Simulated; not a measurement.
# GdB2Ru3, PBE: a self-consistent calculation at fixed positions

Program: an electronic-structure code (development build), plane waves with its own PAW datasets. The cell is disordered. It was generated, and needn't be a real material.

## Input

Lengths are in Å, energies in eV and positions fractional. Keys for the starting density, mixing and convergence are left out.

```yaml
crystal:
  lattice:
    - [4.311322, -0.896825, 0.17127]
    - [0.438254, 4.092446, 0.273345]
    - [-0.341025, -0.442957, 4.432317]
  atoms:
    - { symbol: Gd, position: [0.930414, 0.045339, 0.694067] }
    - { symbol: B, position: [0.746402, 0.476834, 0.427192] }
    - { symbol: B, position: [0.665605, 0.820822, 0.236689] }
    - { symbol: Ru, position: [0.54885, 0.514574, 0.85244] }
    - { symbol: Ru, position: [0.086739, 0.642425, 0.1295] }
    - { symbol: Ru, position: [0.358765, 0.178359, 0.265687] }
kpoints:
  mp_grid: { grid: [4, 5, 4], shift: [0.5, 0.5, 0.0] }
magnetization:
  spin_polarized: false
scf:
  occupations: { method: fermi_dirac }
  lower_state_search: "off"
hamiltonian:
  pseudopotentials: { kind: paw }
  xc: pbe
basis:
  ecutwfc: 420
```

## Result

- Free energy: -27271.2750 eV per cell, -4545.2125 eV per atom (its zero depends on the PAW datasets)
- Energy extrapolated to zero smearing: -27270.9055 eV per cell
- Valence electrons: 72
- k-points at the start of the run: 40
- Spin: not polarised

Electrons near each atom are the smooth valence density's integral over a sphere (radii in Å: Gd 1.40, B 1.15, Ru 1.40). The spheres may overlap, only waves up to 11 Å⁻¹ are summed, and the values aren't ionic charges.

| Atom | Electrons |
|---|---|
| Gd 1 | 16.26 |
| B 2 | 3.28 |
| B 3 | 3.23 |
| Ru 4 | 15.58 |
| Ru 5 | 15.70 |
| Ru 6 | 15.63 |

Long-wave Fourier components of the smooth valence density, as its integral over the cell times exp(-iG·r), in electrons:

| h k l | d, Å | Re | Im |
|---|---|---|---|
| 0 0 1 | 4.463 | 8.43 | -1.71 |
| 1 0 0 | 4.386 | 2.15 | -2.60 |
| 0 1 0 | 4.102 | -2.78 | -2.53 |
| 1 0 -1 | 3.160 | 13.8 | -6.33 |
| 1 -1 0 | 3.151 | 13.5 | -7.80 |
| 1 0 1 | 3.098 | -18.9 | -1.34 |
| 0 1 -1 | 3.086 | -12.9 | 6.09 |
| 0 1 1 | 2.958 | -12.3 | 9.72 |
| 1 1 0 | 2.862 | 7.15 | 7.90 |
| 1 -1 1 | 2.596 | -16.4 | 11.2 |
| 1 -1 -1 | 2.552 | 10.2 | -17.7 |
| 1 1 -1 | 2.457 | -6.98 | -19.2 |
| 1 1 1 | 2.364 | 8.94 | 25.2 |
| 0 0 2 | 2.231 | -15.0 | -3.35 |

This state isn't known to be the ground state.
